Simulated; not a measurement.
# C6H6, r2SCAN: a self-consistent calculation at fixed positions

Program: an electronic-structure code (development build), plane waves with its own PAW datasets. The system is an isolated atom, molecule or cluster in a periodic box.

## Input

Lengths are in Å, energies in eV and positions fractional. Keys for the starting density, mixing and convergence are left out.

```yaml
crystal:
  lattice:
    - [10.96656, 0.0, 0.0]
    - [0.0, 11.204505, 0.0]
    - [0.0, 0.0, 12.0488]
  atoms:
    - { symbol: C, position: [0.601807088, 0.429855113, 0.563393829] }
    - { symbol: C, position: [0.530048939, 0.530323375, 0.618098247] }
    - { symbol: C, position: [0.448512649, 0.595007438, 0.562215954] }
    - { symbol: C, position: [0.41964685, 0.560713194, 0.441903074] }
    - { symbol: C, position: [0.466703558, 0.470796654, 0.382966087] }
    - { symbol: C, position: [0.565755882, 0.403400514, 0.448626615] }
    - { symbol: H, position: [0.656490754, 0.379882085, 0.601863207] }
    - { symbol: H, position: [0.551595772, 0.551161662, 0.68734524] }
    - { symbol: H, position: [0.397855654, 0.663785725, 0.598174134] }
    - { symbol: H, position: [0.343509246, 0.620025314, 0.412727888] }
    - { symbol: H, position: [0.452789051, 0.455202012, 0.31265476] }
    - { symbol: H, position: [0.616504817, 0.336214275, 0.409917285] }
kpoints:
  mp_grid: { grid: [1, 1, 1], shift: [0.0, 0.0, 0.0] }
magnetization:
  spin_polarized: false
scf:
  occupations: { method: fixed }
  lower_state_search: "off"
hamiltonian:
  pseudopotentials: { kind: paw }
  xc: r2scan
basis:
  ecutwfc: 500
```

## Result

- Free energy: -1601.9238 eV per cell, -133.4937 eV per atom (its zero depends on the PAW datasets)
- Valence electrons: 30
- k-points at the start of the run: 1
- Spin: not polarised

Electrons near each atom are the smooth valence density's integral over a sphere (radii in Å: C 1.06, H 0.66). The spheres may overlap, only waves up to 11 Å⁻¹ are summed, and the values aren't ionic charges.

| Atom | Electrons |
|---|---|
| C 1 | 4.52 |
| C 2 | 4.82 |
| C 3 | 4.64 |
| C 4 | 4.54 |
| C 5 | 4.80 |
| C 6 | 4.37 |
| H 7 | 1.08 |
| H 8 | 1.17 |
| H 9 | 0.93 |
| H 10 | 0.84 |
| H 11 | 1.19 |
| H 12 | 0.94 |

Long-wave Fourier components of the smooth valence density, as its integral over the cell times exp(-iG·r), in electrons:

| h k l | d, Å | Re | Im |
|---|---|---|---|
| 0 0 1 | 12.049 | -24.2 | 0.49 |
| 0 1 0 | 11.204 | -25.2 | -0.18 |
| 1 0 0 | 10.967 | -25.5 | 0.77 |
| 0 1 1 | 8.205 | 18.2 | -0.14 |
| 0 1 -1 | 8.205 | 22.1 | 0.57 |
| 1 0 1 | 8.110 | 18.2 | -1.07 |
| 1 0 -1 | 8.110 | 22.7 | -0.29 |
| 1 1 0 | 7.837 | 26.2 | -0.64 |
| 1 -1 0 | 7.837 | 17.0 | -0.48 |
| 1 1 1 | 6.570 | -17.1 | 0.87 |
| 1 1 -1 | 6.570 | -25.5 | 0.13 |
| 1 -1 1 | 6.570 | -12.8 | 0.64 |
| 1 -1 -1 | 6.570 | -13.3 | 0.33 |
| 0 0 2 | 6.024 | 11.2 | -0.61 |

This state isn't known to be the ground state.
